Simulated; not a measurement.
# ZnY, PBE: a self-consistent calculation at fixed positions

Program: an electronic-structure code (development build), plane waves with its own PAW datasets. The cell is a known structure type with other elements put in, at an estimated volume. It was generated, and needn't be a real material.

## Input

Lengths are in Å, energies in eV and positions fractional. Keys for the starting density, mixing and convergence are left out.

```yaml
crystal:
  lattice:
    - [3.771626, 0.0, 0.0]
    - [0.0, 3.771626, 0.0]
    - [0.0, 0.0, 3.771626]
  atoms:
    - { symbol: Zn, position: [0.0, 0.0, 0.0] }
    - { symbol: "Y", position: [0.5, 0.5, 0.5] }
kpoints:
  mp_grid: { grid: [5, 5, 5], shift: [0.0, 0.0, 0.0] }
magnetization:
  spin_polarized: false
scf:
  occupations: { method: fermi_dirac }
  lower_state_search: "off"
hamiltonian:
  pseudopotentials: { kind: paw }
  xc: pbe
basis:
  ecutwfc: 420
```

## Result

- Free energy: -7168.2604 eV per cell, -3584.1302 eV per atom (its zero depends on the PAW datasets)
- Energy extrapolated to zero smearing: -7168.2226 eV per cell
- Valence electrons: 23
- k-points at the start of the run: 10
- Spin: not polarised

Electrons near each atom are the smooth valence density's integral over a sphere (radii in Å: Zn 1.40, Y 1.40). The spheres may overlap, only waves up to 11 Å⁻¹ are summed, and the values aren't ionic charges.

| Atom | Electrons |
|---|---|
| Zn 1 | 11.08 |
| Y 2 | 8.73 |

Long-wave Fourier components of the smooth valence density, as its integral over the cell times exp(-iG·r), in electrons:

| h k l | d, Å | Re | Im |
|---|---|---|---|
| 0 0 1 | 3.772 | 2.95 | 0.00 |
| 0 1 0 | 3.772 | 2.95 | 0.00 |
| 1 0 0 | 3.772 | 2.95 | 0.00 |
| 0 1 1 | 2.667 | 12.3 | 0.00 |
| 0 1 -1 | 2.667 | 12.3 | 0.00 |
| 1 0 1 | 2.667 | 12.3 | 0.00 |
| 1 0 -1 | 2.667 | 12.3 | 0.00 |
| 1 1 0 | 2.667 | 12.3 | 0.00 |
| 1 -1 0 | 2.667 | 12.3 | 0.00 |
| 1 1 1 | 2.178 | 3.35 | 0.00 |
| 1 1 -1 | 2.178 | 3.35 | 0.00 |
| 1 -1 1 | 2.178 | 3.35 | 0.00 |
| 1 -1 -1 | 2.178 | 3.35 | 0.00 |
| 0 0 2 | 1.886 | 8.63 | 0.00 |

This state isn't known to be the ground state.
